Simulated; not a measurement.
# AsBi3, PBE: a self-consistent calculation at fixed positions

Program: an electronic-structure code (development build), plane waves with its own PAW datasets. The cell is a known structure type with other elements put in, at an estimated volume. It was generated, and needn't be a real material.

## Input

Lengths are in Å, energies in eV and positions fractional. Keys for the starting density, mixing and convergence are left out.

```yaml
crystal:
  lattice:
    - [4.871158, 0.0, 0.0]
    - [0.0, 4.871158, 0.0]
    - [0.0, 0.0, 4.871158]
  atoms:
    - { symbol: As, position: [0.0, 0.0, 0.0] }
    - { symbol: Bi, position: [0.0, 0.5, 0.5] }
    - { symbol: Bi, position: [0.5, 0.0, 0.5] }
    - { symbol: Bi, position: [0.5, 0.5, 0.0] }
kpoints:
  mp_grid: { grid: [4, 4, 4], shift: [0.5, 0.5, 0.5] }
magnetization:
  spin_polarized: false
scf:
  occupations: { method: fermi_dirac }
  lower_state_search: "off"
hamiltonian:
  pseudopotentials: { kind: paw }
  xc: pbe
basis:
  ecutwfc: 420
```

## Result

- Free energy: -42044.4752 eV per cell, -10511.1188 eV per atom (its zero depends on the PAW datasets)
- Energy extrapolated to zero smearing: -42044.3923 eV per cell
- Valence electrons: 60
- k-points at the start of the run: 4
- Spin: not polarised

Electrons near each atom are the smooth valence density's integral over a sphere (radii in Å: As 1.40, Bi 1.40). The spheres may overlap, only waves up to 11 Å⁻¹ are summed, and the values aren't ionic charges.

| Atom | Electrons |
|---|---|
| As 1 | 13.67 |
| Bi 2 | 12.71 |
| Bi 3 | 12.71 |
| Bi 4 | 12.71 |

Long-wave Fourier components of the smooth valence density, as its integral over the cell times exp(-iG·r), in electrons:

| h k l | d, Å | Re | Im |
|---|---|---|---|
| 0 0 1 | 4.871 | 1.24 | 0.00 |
| 0 1 0 | 4.871 | 1.24 | 0.00 |
| 1 0 0 | 4.871 | 1.24 | 0.00 |
| 0 1 1 | 3.444 | 1.92 | 0.00 |
| 0 1 -1 | 3.444 | 1.92 | 0.00 |
| 1 0 1 | 3.444 | 1.92 | 0.00 |
| 1 0 -1 | 3.444 | 1.92 | 0.00 |
| 1 1 0 | 3.444 | 1.92 | 0.00 |
| 1 -1 0 | 3.444 | 1.92 | 0.00 |
| 1 1 1 | 2.812 | 31.4 | 0.00 |
| 1 1 -1 | 2.812 | 31.4 | 0.00 |
| 1 -1 1 | 2.812 | 31.4 | 0.00 |
| 1 -1 -1 | 2.812 | 31.4 | 0.00 |
| 0 0 2 | 2.436 | 26.7 | 0.00 |

This state isn't known to be the ground state.
